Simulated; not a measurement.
# YbCa2Si2, PBE: a self-consistent calculation at fixed positions

Program: an electronic-structure code (development build), plane waves with its own PAW datasets. The cell is a known structure type with other elements put in, then strained and with its atoms displaced. It was generated, and needn't be a real material.

## Input

Lengths are in Å, energies in eV and positions fractional. Keys for the starting density, mixing and convergence are left out.

```yaml
crystal:
  lattice:
    - [-0.008065, 4.444976, -0.007384]
    - [4.458488, -0.008065, 0.010517]
    - [2.212924, 2.227083, -5.20317]
  atoms:
    - { symbol: Yb, position: [0.981869, 0.96388, 0.016933] }
    - { symbol: Ca, position: [0.717032, 0.259502, 0.538977] }
    - { symbol: Ca, position: [0.253389, 0.787662, 0.475391] }
    - { symbol: Si, position: [0.418816, 0.391958, 0.253492] }
    - { symbol: Si, position: [0.656303, 0.580208, 0.747277] }
kpoints:
  mp_grid: { grid: [5, 5, 4], shift: [0.5, 0.5, 0.5] }
magnetization:
  spin_polarized: false
scf:
  occupations: { method: fermi_dirac }
  lower_state_search: "off"
hamiltonian:
  pseudopotentials: { kind: paw }
  xc: pbe
basis:
  ecutwfc: 420
```

## Result

- Free energy: -18696.9562 eV per cell, -3739.3912 eV per atom (its zero depends on the PAW datasets)
- Energy extrapolated to zero smearing: -18696.8710 eV per cell
- Valence electrons: 52
- k-points at the start of the run: 50
- Spin: not polarised

Electrons near each atom are the smooth valence density's integral over a sphere (radii in Å: Yb 1.40, Ca 1.40, Si 1.40). The spheres may overlap, only waves up to 11 Å⁻¹ are summed, and the values aren't ionic charges.

| Atom | Electrons |
|---|---|
| Yb 1 | 22.01 |
| Ca 2 | 9.13 |
| Ca 3 | 9.00 |
| Si 4 | 3.49 |
| Si 5 | 3.59 |

Long-wave Fourier components of the smooth valence density, as its integral over the cell times exp(-iG·r), in electrons:

| h k l | d, Å | Re | Im |
|---|---|---|---|
| 0 0 1 | 5.205 | 4.74 | -1.49 |
| 0 1 0 | 4.105 | 16.2 | 3.76 |
| 1 0 1 | 4.093 | 15.2 | 0.80 |
| 0 1 1 | 4.091 | 18.3 | 1.76 |
| 1 0 0 | 4.083 | 14.3 | 2.82 |
| 1 -1 0 | 3.154 | 7.74 | -5.49 |
| 1 1 1 | 3.142 | 7.09 | 4.76 |
| 0 1 -1 | 2.744 | 12.7 | 5.56 |
| 1 0 2 | 2.740 | 19.7 | -1.96 |
| 0 1 2 | 2.732 | 14.0 | 1.18 |
| 1 0 -1 | 2.731 | 19.5 | 3.42 |
| 1 -1 1 | 2.704 | 25.1 | -1.42 |
| 1 1 0 | 2.691 | 24.7 | 4.53 |
| 1 -1 -1 | 2.690 | 24.6 | 2.82 |

This state isn't known to be the ground state.
